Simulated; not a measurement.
# Ba2O6Ce2, revPBE: a self-consistent calculation at fixed positions

Program: an electronic-structure code (development build), plane waves with its own PAW datasets. The cell matches entry 1521063 of the Crystallography Open Database, at 0.964 times its volume per atom.

## Input

Lengths are in Å, energies in eV and positions fractional. Keys for the starting density, mixing and convergence are left out.

```yaml
crystal:
  lattice:
    - [6.17441974, 0.0, 0.0]
    - [3.07693794, 5.3531194, 0.0]
    - [3.07693794, 1.78041251, 5.04836891]
  atoms:
    - { symbol: Ba, position: [0.25, 0.25, 0.25] }
    - { symbol: Ba, position: [0.75, 0.75, 0.75] }
    - { symbol: O, position: [0.79914, 0.70086, 0.25] }
    - { symbol: O, position: [0.25, 0.79914, 0.70086] }
    - { symbol: O, position: [0.70086, 0.25, 0.79914] }
    - { symbol: O, position: [0.20086, 0.29914, 0.75] }
    - { symbol: O, position: [0.75, 0.20086, 0.29914] }
    - { symbol: O, position: [0.29914, 0.75, 0.20086] }
    - { symbol: Ce, position: [0.0, 0.0, 0.0] }
    - { symbol: Ce, position: [0.5, 0.5, 0.5] }
kpoints:
  mp_grid: { grid: [4, 4, 4], shift: [0.0, 0.0, 0.0] }
magnetization:
  spin_polarized: false
scf:
  occupations: { method: fermi_dirac }
hamiltonian:
  pseudopotentials: { kind: paw }
  xc: revpbe
basis:
  ecutwfc: 420
```

## Result

- Free energy: -28506.2837 eV per cell, -2850.6284 eV per atom (its zero depends on the PAW datasets)
- Energy extrapolated to zero smearing: -28506.2837 eV per cell
- Valence electrons: 80
- k-points at the start of the run: 13
- Spin: not polarised

Electrons near each atom are the smooth valence density's integral over a sphere (radii in Å: Ba 1.40, O 0.95, Ce 1.40). The spheres may overlap, only waves up to 11 Å⁻¹ are summed, and the values aren't ionic charges.

| Atom | Electrons |
|---|---|
| Ba 1 | 7.35 |
| Ba 2 | 7.35 |
| O 3 | 5.69 |
| O 4 | 5.69 |
| O 5 | 5.69 |
| O 6 | 5.69 |
| O 7 | 5.69 |
| O 8 | 5.69 |
| Ce 9 | 9.75 |
| Ce 10 | 9.75 |

Long-wave Fourier components of the smooth valence density, as its integral over the cell times exp(-iG·r), in electrons:

| h k l | d, Å | Re | Im |
|---|---|---|---|
| 1 1 0 | 4.370 | 13.0 | 0.00 |
| 0 1 1 | 4.370 | 13.0 | 0.00 |
| 1 0 1 | 4.370 | 13.0 | 0.00 |
| 0 1 -1 | 3.092 | 6.77 | 0.00 |
| 1 0 -1 | 3.092 | 6.77 | 0.00 |
| 1 -1 0 | 3.092 | 6.77 | 0.00 |
| 1 2 1 | 3.087 | 8.48 | 0.00 |
| 1 1 2 | 3.087 | 8.48 | 0.00 |
| 2 1 1 | 3.087 | 8.48 | 0.00 |
| 0 1 2 | 2.635 | 9.87 | 0.00 |
| 0 2 1 | 2.635 | -9.87 | 0.00 |
| 1 0 2 | 2.635 | -9.87 | 0.00 |
| 1 2 0 | 2.635 | 9.87 | 0.00 |
| 2 0 1 | 2.635 | 9.87 | 0.00 |

This state isn't known to be the ground state.
